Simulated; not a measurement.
# Fe4Cl7, PBE: a self-consistent calculation at fixed positions

Program: an electronic-structure code (development build), plane waves with its own PAW datasets. The cell is a crystal's, with a point defect. It was generated, and needn't be a real material.

## Input

Lengths are in Å, energies in eV and positions fractional. Keys for the starting density, mixing and convergence are left out.

```yaml
crystal:
  lattice:
    - [1.871845, 3.281407, -5.836643]
    - [-3.543673, 6.32978, -0.063639]
    - [1.89184, 3.175397, 5.785503]
  atoms:
    - { symbol: Fe, position: [0.981101, 0.01645, 0.98505] }
    - { symbol: Fe, position: [0.978919, 0.505265, 0.983908] }
    - { symbol: Fe, position: [0.482434, 0.003908, 0.49631] }
    - { symbol: Fe, position: [0.492635, 0.501301, 0.491669] }
    - { symbol: Cl, position: [0.040509, 0.167275, 0.286362] }
    - { symbol: Cl, position: [0.053233, 0.655527, 0.292034] }
    - { symbol: Cl, position: [0.524894, 0.154063, 0.787378] }
    - { symbol: Cl, position: [0.54726, 0.663542, 0.78776] }
    - { symbol: Cl, position: [0.440862, 0.332338, 0.20791] }
    - { symbol: Cl, position: [0.447937, 0.834817, 0.210371] }
    - { symbol: Cl, position: [0.9297, 0.842014, 0.688683] }
kpoints:
  mp_grid: { grid: [3, 3, 3], shift: [0.0, 0.5, 0.5] }
magnetization:
  spin_polarized: false
scf:
  occupations: { method: fermi_dirac }
  lower_state_search: "off"
hamiltonian:
  pseudopotentials: { kind: paw }
  xc: pbe
basis:
  ecutwfc: 420
```

## Result

- Free energy: -25477.3204 eV per cell, -2316.1200 eV per atom (its zero depends on the PAW datasets)
- Energy extrapolated to zero smearing: -25477.0071 eV per cell
- Valence electrons: 113
- k-points at the start of the run: 14
- Spin: not polarised

Electrons near each atom are the smooth valence density's integral over a sphere (radii in Å: Fe 1.40, Cl 1.28). The spheres may overlap, only waves up to 11 Å⁻¹ are summed, and the values aren't ionic charges.

| Atom | Electrons |
|---|---|
| Fe 1 | 14.97 |
| Fe 2 | 15.07 |
| Fe 3 | 15.20 |
| Fe 4 | 15.06 |
| Cl 5 | 6.14 |
| Cl 6 | 6.13 |
| Cl 7 | 6.12 |
| Cl 8 | 6.14 |
| Cl 9 | 6.14 |
| Cl 10 | 6.13 |
| Cl 11 | 6.13 |

Long-wave Fourier components of the smooth valence density, as its integral over the cell times exp(-iG·r), in electrons:

| h k l | d, Å | Re | Im |
|---|---|---|---|
| 0 1 0 | 6.249 | 3.19 | 3.68 |
| 1 0 -1 | 5.810 | 59.1 | 7.84 |
| 1 0 0 | 5.645 | -5.90 | -0.90 |
| 1 1 0 | 5.643 | -0.52 | 3.58 |
| 0 0 1 | 5.618 | 0.52 | -4.12 |
| 0 1 1 | 5.556 | -5.80 | 1.03 |
| 1 1 -1 | 4.281 | 3.70 | -2.00 |
| 1 -1 -1 | 4.229 | -4.69 | -1.44 |
| 1 1 1 | 3.736 | -4.07 | -2.78 |
| 0 1 -1 | 3.488 | 2.72 | -4.85 |
| 1 -1 0 | 3.480 | 3.38 | -2.13 |
| 1 2 0 | 3.478 | 2.48 | -3.52 |
| 0 2 1 | 3.444 | 3.14 | 2.02 |
| 2 1 -1 | 3.339 | 4.67 | -3.80 |

This state isn't known to be the ground state.
